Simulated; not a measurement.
# NaBeH3, a composed functional: a self-consistent calculation at fixed positions

Program: an electronic-structure code (development build), plane waves with its own PAW datasets. The cell is strained, with displaced atoms. It was generated, and needn't be a real material.

## Input

Lengths are in Å, energies in eV and positions fractional. Keys for the starting density, mixing and convergence are left out.

```yaml
crystal:
  lattice:
    - [3.21799, 0.037642, 0.034665]
    - [0.037642, 3.264736, -0.045058]
    - [0.034665, -0.045058, 3.222257]
  atoms:
    - { symbol: Na, position: [0.508098, 0.459768, 0.4822] }
    - { symbol: Be, position: [0.00366, 0.026744, 0.001045] }
    - { symbol: H, position: [0.002368, 0.977556, 0.53536] }
    - { symbol: H, position: [0.4624, 0.964032, 0.970772] }
    - { symbol: H, position: [0.002926, 0.476444, 0.023046] }
kpoints:
  mp_grid: { grid: [4, 4, 4], shift: [0, 0, 0] }
magnetization:
  spin_polarized: false
scf:
  occupations: { method: fermi_dirac }
hamiltonian:
  pseudopotentials: { kind: paw }
  xc: { exchange: pbe, correlation: pbe, exx: { coeff: 0.343 } }
basis:
  ecutwfc: 420
```

## Result

The hybrid ran on the mesh above. Its free energy and density were then corrected to a 6×6×6 mesh, by adding the change that a PBE run showed between the two meshes.

- Free energy: -1627.7096 eV per cell, -325.5419 eV per atom (its zero depends on the PAW datasets)
- Valence electrons: 14
- k-points at the start of the run: 36
- Spin: not polarised

Electrons near each atom are the smooth valence density's integral over a sphere (radii in Å: Na 1.40, Be 1.31, H 0.66). The spheres may overlap, only waves up to 11 Å⁻¹ are summed, and the values aren't ionic charges.

| Atom | Electrons |
|---|---|
| Na 1 | 8.53 |
| Be 2 | 2.37 |
| H 3 | 0.74 |
| H 4 | 0.74 |
| H 5 | 0.74 |

Long-wave Fourier components of the smooth valence density, as its integral over the cell times exp(-iG·r), in electrons:

| h k l | d, Å | Re | Im |
|---|---|---|---|
| 0 1 0 | 3.263 | -5.24 | -1.73 |
| 0 0 1 | 3.221 | -5.38 | -0.55 |
| 1 0 0 | 3.217 | -5.39 | 0.10 |
| 0 1 -1 | 2.325 | 5.46 | 0.34 |
| 1 1 0 | 2.318 | 5.38 | 0.77 |
| 1 0 1 | 2.301 | 5.45 | 0.14 |
| 1 -1 0 | 2.264 | 5.07 | -1.69 |
| 0 1 1 | 2.261 | 4.90 | 2.29 |
| 1 0 -1 | 2.251 | 5.26 | -1.09 |
| 1 1 -1 | 1.885 | -6.38 | -0.98 |
| 1 -1 1 | 1.884 | -6.32 | 1.22 |
| 1 1 1 | 1.878 | -6.13 | -1.83 |
| 1 -1 -1 | 1.823 | -5.84 | 2.02 |
| 0 2 0 | 1.632 | 4.82 | 2.52 |

This state isn't known to be the ground state.
